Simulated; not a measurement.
# ScGe2Zn2, r2SCAN: a self-consistent calculation at fixed positions

Program: an electronic-structure code (development build), plane waves with its own PAW datasets. The cell is a known structure type with other elements put in, then strained and with its atoms displaced. It was generated, and needn't be a real material.

## Input

Lengths are in Å, energies in eV and positions fractional. Keys for the starting density, mixing and convergence are left out.

```yaml
crystal:
  lattice:
    - [-0.007584, 4.088919, -0.085503]
    - [3.947125, -0.007584, 0.02359]
    - [1.939688, 2.149702, -5.176032]
  atoms:
    - { symbol: Sc, position: [0.018965, 0.032116, 0.994415] }
    - { symbol: Ge, position: [0.370862, 0.37596, 0.235182] }
    - { symbol: Ge, position: [0.610291, 0.585906, 0.807903] }
    - { symbol: Zn, position: [0.763558, 0.270403, 0.481329] }
    - { symbol: Zn, position: [0.270552, 0.772528, 0.487502] }
kpoints:
  mp_grid: { grid: [5, 5, 4], shift: [0.5, 0.0, 0.0] }
magnetization:
  spin_polarized: false
scf:
  occupations: { method: fermi_dirac, width: 0.0136 }
  lower_state_search: "off"
hamiltonian:
  pseudopotentials: { kind: paw }
  xc: r2scan
basis:
  ecutwfc: 500
```

## Result

- Free energy: -17398.0391 eV per cell, -3479.6078 eV per atom (its zero depends on the PAW datasets)
- Energy extrapolated to zero smearing: -17398.0383 eV per cell
- Valence electrons: 63
- k-points at the start of the run: 51
- Spin: not polarised

Electrons near each atom are the smooth valence density's integral over a sphere (radii in Å: Sc 1.40, Ge 1.40, Zn 1.40). The spheres may overlap, only waves up to 11 Å⁻¹ are summed, and the values aren't ionic charges.

| Atom | Electrons |
|---|---|
| Sc 1 | 9.42 |
| Ge 2 | 13.55 |
| Ge 3 | 13.34 |
| Zn 4 | 11.52 |
| Zn 5 | 11.52 |

Long-wave Fourier components of the smooth valence density, as its integral over the cell times exp(-iG·r), in electrons:

| h k l | d, Å | Re | Im |
|---|---|---|---|
| 0 0 1 | 5.141 | -6.60 | -2.46 |
| 1 0 1 | 3.853 | -9.92 | 0.73 |
| 1 0 0 | 3.744 | -8.93 | -1.78 |
| 0 1 0 | 3.699 | -9.66 | -3.55 |
| 0 1 1 | 3.670 | -10.0 | -0.97 |
| 1 -1 0 | 2.844 | 8.27 | -1.08 |
| 1 1 1 | 2.834 | 8.23 | 1.47 |
| 1 0 2 | 2.682 | 11.0 | -1.72 |
| 0 1 -1 | 2.603 | 12.7 | 0.53 |
| 1 0 -1 | 2.573 | 14.1 | 0.86 |
| 0 1 2 | 2.573 | 13.8 | -1.85 |
| 0 0 2 | 2.571 | 5.13 | 7.70 |
| 1 -1 1 | 2.529 | 25.8 | 1.46 |
| 1 1 2 | 2.504 | 25.2 | -2.51 |

This state isn't known to be the ground state.
